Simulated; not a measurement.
# S4SbCu3, PBE +U: a self-consistent calculation at fixed positions

Program: an electronic-structure code (development build), plane waves with its own PAW datasets. The cell is strained, with displaced atoms. It was generated, and needn't be a real material.

## Input

Lengths are in Å, energies in eV and positions fractional. Keys for the starting density, mixing and convergence are left out.

```yaml
crystal:
  lattice:
    - [0.034522, 5.31025, -0.019771]
    - [5.491263, 0.034522, 0.013876]
    - [2.749041, 2.692122, -5.578036]
  atoms:
    - { symbol: S, position: [0.627972, 0.605489, 0.241835] }
    - { symbol: S, position: [0.404555, 0.890244, 0.734867] }
    - { symbol: S, position: [0.119825, 0.127514, 0.264408] }
    - { symbol: S, position: [0.889719, 0.373263, 0.744868] }
    - { symbol: Sb, position: [0.995264, 0.999423, 0.005896] }
    - { symbol: Cu, position: [0.255673, 0.733351, 0.503469] }
    - { symbol: Cu, position: [0.759661, 0.266951, 0.485328] }
    - { symbol: Cu, position: [0.505916, 0.501137, 0.996913] }
kpoints:
  mp_grid: { grid: [4, 4, 3], shift: [0.5, 0.5, 0.5] }
magnetization:
  spin_polarized: true
scf:
  occupations: { method: fermi_dirac }
hamiltonian:
  pseudopotentials: { kind: paw }
  xc: pbe
  hubbard:
    projectors: all-electron-ortho-atomic
    sites: [{ species: Cu, l: d, u_eff: 2.08 }]
    double_counting: amf
basis:
  ecutwfc: 420
```

## Result

- Free energy: -29969.8172 eV per cell, -3746.2271 eV per atom (its zero depends on the PAW datasets)
- Energy extrapolated to zero smearing: -29969.7928 eV per cell
- Valence electrons: 96
- k-points at the start of the run: 24
- Spin: collinear, with every site's spin moment under 0.01 μB

Electrons near each atom are the smooth valence density's integral over a sphere (radii in Å: S 1.32, Sb 1.40, Cu 1.40). The spheres may overlap, only waves up to 11 Å⁻¹ are summed, and the values aren't ionic charges.

| Atom | Electrons |
|---|---|
| S 1 | 5.47 |
| S 2 | 5.37 |
| S 3 | 5.40 |
| S 4 | 5.46 |
| Sb 5 | 13.21 |
| Cu 6 | 18.54 |
| Cu 7 | 18.76 |
| Cu 8 | 18.60 |

Long-wave Fourier components of the smooth valence density, as its integral over the cell times exp(-iG·r), in electrons:

| h k l | d, Å | Re | Im |
|---|---|---|---|
| 0 0 1 | 5.575 | -5.75 | -1.32 |
| 0 1 0 | 4.936 | -8.90 | -0.62 |
| 0 1 1 | 4.916 | -4.37 | 0.44 |
| 1 0 1 | 4.808 | -4.12 | 0.39 |
| 1 0 0 | 4.780 | -4.93 | 1.41 |
| 1 1 1 | 3.842 | -5.61 | -1.15 |
| 1 -1 0 | 3.793 | -5.51 | 1.65 |
| 1 1 2 | 3.166 | 54.0 | 11.5 |
| 1 1 0 | 3.161 | 52.9 | -13.1 |
| 1 -1 1 | 3.149 | 52.8 | -11.9 |
| 1 -1 -1 | 3.123 | 54.4 | 8.40 |
| 0 1 -1 | 3.085 | -1.48 | 0.29 |
| 0 1 2 | 3.071 | -4.81 | -0.29 |
| 1 0 2 | 3.055 | -8.48 | 0.00 |

This state isn't known to be the ground state.
